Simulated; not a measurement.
# Pb2Se2O6, HSE06: a self-consistent calculation at fixed positions

Program: an electronic-structure code (development build), plane waves with its own PAW datasets. The cell is a known structure type with other elements put in, at an estimated volume. It was generated, and needn't be a real material.

## Input

Lengths are in Å, energies in eV and positions fractional. Keys for the starting density, mixing and convergence are left out.

```yaml
crystal:
  lattice:
    - [4.556706, 0.0, 0.0]
    - [0.0, 5.394209, 0.0]
    - [-1.811789, 0.0, 6.22001]
  atoms:
    - { symbol: Pb, position: [0.6458, 0.25, 0.2806] }
    - { symbol: Pb, position: [0.3542, 0.75, 0.7194] }
    - { symbol: Se, position: [0.0857, 0.75, 0.1756] }
    - { symbol: Se, position: [0.9143, 0.25, 0.8244] }
    - { symbol: O, position: [0.7408, 0.75, 0.1409] }
    - { symbol: O, position: [0.2592, 0.25, 0.8591] }
    - { symbol: O, position: [0.1996, 0.527, 0.3269] }
    - { symbol: O, position: [0.8004, 0.027, 0.6731] }
    - { symbol: O, position: [0.8004, 0.473, 0.6731] }
    - { symbol: O, position: [0.1996, 0.973, 0.3269] }
kpoints:
  mp_grid: { grid: [3, 2, 2], shift: [0, 0, 0] }
magnetization:
  spin_polarized: false
scf:
  occupations: { method: fermi_dirac }
hamiltonian:
  pseudopotentials: { kind: paw }
  xc: hse06
basis:
  ecutwfc: 420
```

## Result

The hybrid ran on the mesh above. Its free energy and density were then corrected to a 4×4×3 mesh, by adding the change that a PBE run showed between the two meshes.

- Free energy: -38155.5992 eV per cell, -3815.5599 eV per atom (its zero depends on the PAW datasets)
- Valence electrons: 96
- k-points at the start of the run: 8
- Spin: not polarised

Electrons near each atom are the smooth valence density's integral over a sphere (radii in Å: Pb 1.40, Se 1.40, O 0.95). The spheres may overlap, only waves up to 11 Å⁻¹ are summed, and the values aren't ionic charges.

| Atom | Electrons |
|---|---|
| Pb 1 | 11.68 |
| Pb 2 | 11.68 |
| Se 3 | 19.01 |
| Se 4 | 19.01 |
| O 5 | 6.03 |
| O 6 | 6.03 |
| O 7 | 6.00 |
| O 8 | 6.00 |
| O 9 | 6.00 |
| O 10 | 6.00 |

Long-wave Fourier components of the smooth valence density, as its integral over the cell times exp(-iG·r), in electrons:

| h k l | d, Å | Re | Im |
|---|---|---|---|
| 0 0 1 | 6.220 | 5.06 | 0.00 |
| 1 0 0 | 4.375 | 15.9 | 0.00 |
| 1 0 -1 | 4.169 | 14.6 | 0.00 |
| 0 1 1 | 4.075 | 14.6 | 0.00 |
| 0 1 -1 | 4.075 | -14.6 | 0.00 |
| 1 1 0 | 3.398 | 18.4 | 0.00 |
| 1 -1 0 | 3.398 | -18.4 | 0.00 |
| 1 1 -1 | 3.299 | -31.8 | 0.00 |
| 1 -1 -1 | 3.299 | 31.8 | 0.00 |
| 1 0 1 | 3.184 | 1.00 | 0.00 |
| 0 0 2 | 3.110 | -39.2 | 0.00 |
| 1 0 -2 | 2.955 | -15.0 | 0.00 |
| 1 1 1 | 2.742 | 19.9 | 0.00 |
| 1 -1 1 | 2.742 | -19.9 | 0.00 |

This state isn't known to be the ground state.
